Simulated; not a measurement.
# Cs2N2O6, PBE: a self-consistent calculation at fixed positions

Program: an electronic-structure code (development build), plane waves with its own PAW datasets. The cell matches entry 2106533 of the Crystallography Open Database, at 1.010 times its volume per atom.

## Input

Lengths are in Å, energies in eV and positions fractional. Keys for the starting density, mixing and convergence are left out.

```yaml
crystal:
  lattice:
    - [5.857196, 0.0, 0.0]
    - [0.0, 5.160795, 0.0]
    - [0.0, 0.0, 4.995224]
  atoms:
    - { symbol: Cs, position: [0.0, 0.5, 0.59] }
    - { symbol: Cs, position: [0.5, 0.0, 0.41] }
    - { symbol: "N", position: [0.0, 0.0, 0.0] }
    - { symbol: "N", position: [0.5, 0.5, 0.0] }
    - { symbol: O, position: [0.18, 0.0, 0.88] }
    - { symbol: O, position: [0.82, 0.0, 0.88] }
    - { symbol: O, position: [0.68, 0.5, 0.12] }
    - { symbol: O, position: [0.32, 0.5, 0.12] }
    - { symbol: O, position: [0.0, 0.0, 0.24] }
    - { symbol: O, position: [0.5, 0.5, 0.76] }
kpoints:
  mp_grid: { grid: [3, 4, 4], shift: [0.0, 0.5, 0.0] }
magnetization:
  spin_polarized: false
scf:
  occupations: { method: fermi_dirac }
  lower_state_search: "off"
hamiltonian:
  pseudopotentials: { kind: paw }
  xc: pbe
basis:
  ecutwfc: 420
```

## Result

- Free energy: -15508.1500 eV per cell, -1550.8150 eV per atom (its zero depends on the PAW datasets)
- Energy extrapolated to zero smearing: -15508.1500 eV per cell
- Valence electrons: 64
- k-points at the start of the run: 12
- Spin: not polarised

Electrons near each atom are the smooth valence density's integral over a sphere (radii in Å: Cs 1.40, N 1.02, O 0.95). The spheres may overlap, only waves up to 11 Å⁻¹ are summed, and the values aren't ionic charges.

| Atom | Electrons |
|---|---|
| Cs 1 | 6.72 |
| Cs 2 | 6.72 |
| N 3 | 7.29 |
| N 4 | 7.29 |
| O 5 | 6.10 |
| O 6 | 6.10 |
| O 7 | 6.10 |
| O 8 | 6.10 |
| O 9 | 6.14 |
| O 10 | 6.14 |

Long-wave Fourier components of the smooth valence density, as its integral over the cell times exp(-iG·r), in electrons:

| h k l | d, Å | Re | Im |
|---|---|---|---|
| 0 0 1 | 4.995 | 14.5 | 0.00 |
| 1 1 0 | 3.872 | 16.6 | 0.00 |
| 1 -1 0 | 3.872 | 16.6 | 0.00 |
| 1 0 1 | 3.801 | 0.00 | 0.60 |
| 1 0 -1 | 3.801 | 0.00 | -0.60 |
| 0 1 1 | 3.589 | 0.00 | -0.78 |
| 0 1 -1 | 3.589 | 0.00 | 0.78 |
| 1 1 1 | 3.060 | 17.2 | 0.00 |
| 1 1 -1 | 3.060 | 17.2 | 0.00 |
| 1 -1 1 | 3.060 | 17.2 | 0.00 |
| 1 -1 -1 | 3.060 | 17.2 | 0.00 |
| 2 0 0 | 2.929 | 8.63 | 0.00 |
| 0 2 0 | 2.580 | 33.2 | 0.00 |
| 2 0 1 | 2.526 | -5.32 | 0.00 |

This state isn't known to be the ground state.
